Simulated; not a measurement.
# KYbSe2, PBE with spin-orbit coupling: a self-consistent calculation at fixed positions

Program: an electronic-structure code (development build), plane waves with its own PAW datasets. The cell is strained, with displaced atoms. It was generated, and needn't be a real material.

## Input

Lengths are in Å, energies in eV and positions fractional. Keys for the starting density, mixing and convergence are left out.

```yaml
crystal:
  lattice:
    - [2.044755, 3.604018, -0.001592]
    - [-2.05739, 3.611313, -0.050618]
    - [-1.962953, 1.150726, 7.660266]
  atoms:
    - { symbol: K, position: [0.51528, 0.021486, 0.531936] }
    - { symbol: Yb, position: [0.007877, 0.034335, 0.020196], spin: 1, spin_axis: [-0.24564, 0.144, 0.9586] }
    - { symbol: Se, position: [0.276027, 0.504366, 0.82345] }
    - { symbol: Se, position: [0.758724, 0.560749, 0.227594] }
kpoints:
  mp_grid: { grid: [5, 5, 3], shift: [0.5, 0.0, 0.0] }
magnetization:
  noncollinear: true
  spin_orbit: true
scf:
  occupations: { method: fermi_dirac }
hamiltonian:
  pseudopotentials: { kind: paw_fr }
  xc: pbe
basis:
  ecutwfc: 420
```

## Result

- Free energy: -26293.4785 eV per cell, -6573.3696 eV per atom (its zero depends on the PAW datasets)
- Energy extrapolated to zero smearing: -26293.3817 eV per cell
- Valence electrons: 65
- k-points at the start of the run: 75
- Spin: spinor wavefunctions
- Total spin moment of the cell: about (0.0, 0.0, 0.1) μB

Electrons near each atom are the smooth valence density's integral over a sphere (radii in Å: K 1.40, Yb 1.40, Se 1.40). The spheres may overlap, only waves up to 11 Å⁻¹ are summed, and the values aren't ionic charges. The spin moments are the program's own, under a smooth weight round each atom that overlaps its neighbours', so an atom can show some of a neighbour's spin and they needn't add up to the total.

| Atom | Electrons | Spin moment (x, y, z), μB |
|---|---|---|
| K 1 | 7.86 | 0.00, 0.00, 0.00 |
| Yb 2 | 21.94 | -0.02, 0.00, 0.08 |
| Se 3 | 15.11 | 0.00, 0.00, 0.01 |
| Se 4 | 15.06 | 0.00, 0.00, 0.01 |

Long-wave Fourier components of the smooth valence density, as the integral over the cell of the density times exp(-iG·r), in electrons:

| h k l | d, Å | Re | Im |
|---|---|---|---|
| 0 0 1 | 7.691 | 23.1 | -2.66 |
| 0 0 2 | 3.846 | 3.78 | -0.46 |
| 1 1 0 | 3.572 | 8.78 | -2.43 |
| 1 0 0 | 3.526 | 10.7 | -0.19 |
| 0 1 1 | 3.514 | 8.50 | -3.01 |
| 0 1 0 | 3.438 | -0.14 | 0.23 |
| 1 1 1 | 3.429 | 0.57 | 1.60 |
| 1 0 -1 | 3.389 | 0.14 | 0.77 |
| 1 1 -1 | 3.079 | 41.7 | -5.55 |
| 1 0 1 | 3.048 | 41.1 | -9.92 |
| 0 1 2 | 2.999 | 36.1 | -20.0 |
| 0 1 -1 | 2.863 | 1.27 | -1.29 |
| 1 1 2 | 2.822 | 2.04 | 0.74 |
| 1 0 -2 | 2.801 | 0.22 | -0.51 |

This state isn't known to be the ground state.
